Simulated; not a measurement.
# Al3F9, a composed functional: a self-consistent calculation at fixed positions

Program: an electronic-structure code (development build), plane waves with its own PAW datasets. The cell matches entry 1010414 of the Crystallography Open Database, at 0.964 times its volume per atom.

## Input

Lengths are in Å, energies in eV and positions fractional. Keys for the starting density, mixing and convergence are left out.

```yaml
crystal:
  lattice:
    - [4.8700413, 0.0, 0.0]
    - [-2.43502065, 4.21758419, 0.0]
    - [0.0, 0.0, 6.17398745]
  atoms:
    - { symbol: Al, position: [0.0, 0.0, 0.0] }
    - { symbol: Al, position: [0.3333, 0.6667, 0.667] }
    - { symbol: Al, position: [0.6667, 0.3333, 0.333] }
    - { symbol: F, position: [0.667, 0.667, 0.5] }
    - { symbol: F, position: [0.333, 0.0, 0.5] }
    - { symbol: F, position: [0.0, 0.333, 0.5] }
    - { symbol: F, position: [0.167, 0.833, 0.167] }
    - { symbol: F, position: [0.167, 0.334, 0.167] }
    - { symbol: F, position: [0.666, 0.833, 0.167] }
    - { symbol: F, position: [0.833, 0.167, 0.833] }
    - { symbol: F, position: [0.334, 0.167, 0.833] }
    - { symbol: F, position: [0.833, 0.666, 0.833] }
kpoints:
  mp_grid: { grid: [4, 4, 3], shift: [0.0, 0.0, 0.5] }
magnetization:
  spin_polarized: false
scf:
  occupations: { method: fermi_dirac, width: 0.0464 }
  lower_state_search: "off"
hamiltonian:
  pseudopotentials: { kind: paw }
  xc: { exchange: { b88: 0.28, pbe: 0.72 }, correlation: pbe }
basis:
  ecutwfc: 420
```

## Result

- Free energy: -8898.8973 eV per cell, -741.5748 eV per atom (its zero depends on the PAW datasets)
- Energy extrapolated to zero smearing: -8898.8973 eV per cell
- Valence electrons: 72
- k-points at the start of the run: 17
- Spin: not polarised

Electrons near each atom are the smooth valence density's integral over a sphere (radii in Å: Al 1.40, F 0.96). The spheres may overlap, only waves up to 11 Å⁻¹ are summed, and the values aren't ionic charges.

| Atom | Electrons |
|---|---|
| Al 1 | 6.03 |
| Al 2 | 1.99 |
| Al 3 | 1.99 |
| F 4 | 6.74 |
| F 5 | 6.74 |
| F 6 | 6.74 |
| F 7 | 6.77 |
| F 8 | 6.77 |
| F 9 | 6.77 |
| F 10 | 6.77 |
| F 11 | 6.77 |
| F 12 | 6.77 |

Long-wave Fourier components of the smooth valence density, as the integral over the cell of the density times exp(-iG·r), in electrons:

| h k l | d, Å | Re | Im |
|---|---|---|---|
| 0 0 1 | 6.174 | 0.26 | 0.00 |
| 0 1 0 | 4.218 | 6.53 | 0.00 |
| 1 0 0 | 4.218 | 6.53 | 0.00 |
| 1 -1 0 | 4.218 | 6.53 | 0.00 |
| 0 1 1 | 3.483 | 12.3 | 0.00 |
| 0 1 -1 | 3.483 | -4.38 | 0.00 |
| 1 0 1 | 3.483 | -4.38 | 0.00 |
| 1 0 -1 | 3.483 | 12.3 | 0.00 |
| 1 -1 1 | 3.483 | 12.3 | 0.00 |
| 1 -1 -1 | 3.483 | -4.38 | 0.00 |
| 0 0 2 | 3.087 | 0.18 | 0.00 |
| 0 1 2 | 2.491 | 5.21 | 0.00 |
| 0 1 -2 | 2.491 | -10.0 | 0.00 |
| 1 0 2 | 2.491 | -10.0 | 0.00 |

This state isn't known to be the ground state.
